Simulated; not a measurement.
# Sr2F2Cl2, a composed functional: a self-consistent calculation at fixed positions

Program: an electronic-structure code (development build), plane waves with its own PAW datasets. The cell is strained, with displaced atoms. It was generated, and needn't be a real material.

## Input

Lengths are in Å, energies in eV and positions fractional. Keys for the starting density, mixing and convergence are left out.

```yaml
crystal:
  lattice:
    - [4.131083, -0.01194, 0.060368]
    - [-0.01194, 4.112155, -0.131392]
    - [0.101804, -0.221578, 7.1409]
  atoms:
    - { symbol: Sr, position: [0.255898, 0.232559, 0.195535] }
    - { symbol: Sr, position: [0.746918, 0.750401, 0.793044] }
    - { symbol: F, position: [0.746137, 0.260932, 0.995008] }
    - { symbol: F, position: [0.254521, 0.763736, 0.997927] }
    - { symbol: Cl, position: [0.240809, 0.233653, 0.636112] }
    - { symbol: Cl, position: [0.760237, 0.76069, 0.368966] }
kpoints:
  mp_grid: { grid: [3, 3, 2], shift: [0, 0, 0] }
magnetization:
  spin_polarized: false
scf:
  occupations: { method: gaussian, width: 0.0258 }
hamiltonian:
  pseudopotentials: { kind: paw }
  xc: { preset: r2scan0, exx: 0.128 }
basis:
  ecutwfc: 500
```

## Result

The hybrid ran on the mesh above. Its free energy and density were then corrected to a 4×5×3 mesh, by adding the change that an r2SCAN run showed between the two meshes.

- Free energy: -10911.6410 eV per cell, -1818.6068 eV per atom (its zero depends on the PAW datasets)
- Valence electrons: 48
- k-points at the start of the run: 10
- Spin: not polarised

Electrons near each atom are the smooth valence density's integral over a sphere (radii in Å: Sr 1.40, F 0.96, Cl 1.28). The spheres may overlap, only waves up to 11 Å⁻¹ are summed, and the values aren't ionic charges.

| Atom | Electrons |
|---|---|
| Sr 1 | 7.99 |
| Sr 2 | 7.98 |
| F 3 | 6.77 |
| F 4 | 6.77 |
| Cl 5 | 6.27 |
| Cl 6 | 6.27 |

Long-wave Fourier components of the smooth valence density, as its integral over the cell times exp(-iG·r), in electrons:

| h k l | d, Å | Re | Im |
|---|---|---|---|
| 0 0 1 | 7.128 | 10.2 | 0.62 |
| 1 0 0 | 4.130 | -0.07 | 0.00 |
| 0 1 0 | 4.106 | 1.64 | 0.04 |
| 0 1 -1 | 3.659 | 3.77 | -0.06 |
| 1 0 1 | 3.619 | -4.96 | -0.42 |
| 0 0 2 | 3.564 | 2.05 | -0.08 |
| 1 0 -1 | 3.530 | 3.32 | -0.54 |
| 0 1 1 | 3.465 | -3.97 | -0.90 |
| 1 -1 0 | 2.918 | 4.83 | -1.53 |
| 1 1 0 | 2.905 | -4.74 | -1.37 |
| 0 1 -2 | 2.779 | 10.6 | 0.24 |
| 1 -1 1 | 2.764 | -12.8 | -0.94 |
| 1 0 2 | 2.737 | -11.2 | -0.09 |
| 1 1 -1 | 2.714 | 11.5 | -0.99 |

This state isn't known to be the ground state.
